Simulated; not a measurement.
# TbBi2BrO4, PBE: a self-consistent calculation at fixed positions

Program: an electronic-structure code (development build), plane waves with its own PAW datasets. The cell is a crystal's, with a point defect. It was generated, and needn't be a real material.

## Input

Lengths are in Å, energies in eV and positions fractional. Keys for the starting density, mixing and convergence are left out.

```yaml
crystal:
  lattice:
    - [3.934361, -0.001961, 0.016028]
    - [-0.001961, 3.927659, -0.001515]
    - [0.038013, -0.003592, 9.341419]
  atoms:
    - { symbol: Tb, position: [0.9914, 0.016929, 0.996879] }
    - { symbol: Bi, position: [0.544106, 0.51482, 0.733128] }
    - { symbol: Bi, position: [0.493453, 0.506412, 0.275504] }
    - { symbol: Br, position: [0.021635, 0.99812, 0.507936] }
    - { symbol: O, position: [0.480203, 0.963363, 0.845293] }
    - { symbol: O, position: [0.997621, 0.500709, 0.856454] }
    - { symbol: O, position: [0.501248, 0.984254, 0.136069] }
    - { symbol: O, position: [0.999423, 0.497556, 0.135279] }
kpoints:
  mp_grid: { grid: [5, 5, 2], shift: [0.0, 0.5, 0.5] }
magnetization:
  spin_polarized: false
scf:
  occupations: { method: fermi_dirac }
  lower_state_search: "off"
hamiltonian:
  pseudopotentials: { kind: paw }
  xc: pbe
basis:
  ecutwfc: 420
```

## Result

- Free energy: -39789.0117 eV per cell, -4973.6265 eV per atom (its zero depends on the PAW datasets)
- Energy extrapolated to zero smearing: -39788.6591 eV per cell
- Valence electrons: 80
- k-points at the start of the run: 25
- Spin: not polarised

Electrons near each atom are the smooth valence density's integral over a sphere (radii in Å: Tb 1.40, Bi 1.40, Br 1.40, O 0.95). The spheres may overlap, only waves up to 11 Å⁻¹ are summed, and the values aren't ionic charges.

| Atom | Electrons |
|---|---|
| Tb 1 | 16.91 |
| Bi 2 | 12.80 |
| Bi 3 | 12.57 |
| Br 4 | 6.05 |
| O 5 | 5.69 |
| O 6 | 5.68 |
| O 7 | 5.62 |
| O 8 | 5.62 |

Long-wave Fourier components of the smooth valence density, as its integral over the cell times exp(-iG·r), in electrons:

| h k l | d, Å | Re | Im |
|---|---|---|---|
| 0 0 1 | 9.341 | 22.4 | 1.40 |
| 0 0 2 | 4.671 | -5.98 | 0.77 |
| 1 0 0 | 3.934 | -1.26 | 1.94 |
| 0 1 0 | 3.928 | -1.80 | 1.50 |
| 1 0 1 | 3.636 | 9.87 | 1.31 |
| 0 1 -1 | 3.622 | 12.5 | -1.13 |
| 0 1 1 | 3.620 | 10.4 | -0.13 |
| 1 0 -1 | 3.615 | 14.6 | 0.23 |
| 0 0 3 | 3.114 | -1.21 | -1.49 |
| 1 0 2 | 3.021 | 31.1 | -1.80 |
| 0 1 -2 | 3.007 | 29.5 | -1.70 |
| 0 1 2 | 3.005 | 28.4 | -3.48 |
| 1 0 -2 | 2.997 | 28.8 | -0.89 |
| 1 -1 0 | 2.781 | 10.4 | 1.52 |

This state isn't known to be the ground state.
